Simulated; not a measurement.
# NAuCa3, PBE: a self-consistent calculation at fixed positions

Program: an electronic-structure code (development build), plane waves with its own PAW datasets. The cell is strained, with displaced atoms. It was generated, and needn't be a real material.

## Input

Lengths are in Å, energies in eV and positions fractional. Keys for the starting density, mixing and convergence are left out.

```yaml
crystal:
  lattice:
    - [4.682588, -0.008227, 0.002119]
    - [-0.008227, 4.715363, 0.005688]
    - [0.002119, 0.005688, 4.712391]
  atoms:
    - { symbol: "N", position: [0.501436, 0.498119, 0.496434] }
    - { symbol: Au, position: [0.000588, 0.989715, 0.017888] }
    - { symbol: Ca, position: [0.00763, 0.487164, 0.506225] }
    - { symbol: Ca, position: [0.502553, 0.001858, 0.507935] }
    - { symbol: Ca, position: [0.502355, 0.494203, 0.997097] }
kpoints:
  mp_grid: { grid: [4, 4, 4], shift: [0.0, 0.5, 0.5] }
magnetization:
  spin_polarized: false
scf:
  occupations: { method: fermi_dirac }
  lower_state_search: "off"
hamiltonian:
  pseudopotentials: { kind: paw }
  xc: pbe
basis:
  ecutwfc: 420
```

## Result

- Free energy: -18987.5668 eV per cell, -3797.5134 eV per atom (its zero depends on the PAW datasets)
- Energy extrapolated to zero smearing: -18987.5216 eV per cell
- Valence electrons: 54
- k-points at the start of the run: 32
- Spin: not polarised

Electrons near each atom are the smooth valence density's integral over a sphere (radii in Å: N 1.02, Au 1.40, Ca 1.40). The spheres may overlap, only waves up to 11 Å⁻¹ are summed, and the values aren't ionic charges.

| Atom | Electrons |
|---|---|
| N 1 | 4.84 |
| Au 2 | 17.80 |
| Ca 3 | 8.64 |
| Ca 4 | 8.63 |
| Ca 5 | 8.62 |

Long-wave Fourier components of the smooth valence density, as the integral over the cell of the density times exp(-iG·r), in electrons:

| h k l | d, Å | Re | Im |
|---|---|---|---|
| 0 1 0 | 4.715 | 3.39 | -0.02 |
| 0 0 1 | 4.712 | 3.31 | -1.05 |
| 1 0 0 | 4.683 | 3.43 | -0.14 |
| 0 1 1 | 3.337 | 10.6 | -0.18 |
| 0 1 -1 | 3.329 | 10.3 | 2.59 |
| 1 -1 0 | 3.328 | 10.6 | -0.45 |
| 1 0 1 | 3.323 | 10.5 | -1.31 |
| 1 0 -1 | 3.320 | 10.5 | 1.72 |
| 1 1 0 | 3.317 | 10.5 | 0.89 |
| 1 -1 -1 | 2.720 | 22.8 | 0.02 |
| 1 -1 1 | 2.717 | 22.6 | -3.21 |
| 1 1 1 | 2.715 | 22.8 | -0.86 |
| 1 1 -1 | 2.709 | 22.6 | 2.38 |
| 0 2 0 | 2.358 | 25.0 | 2.18 |

This state isn't known to be the ground state.
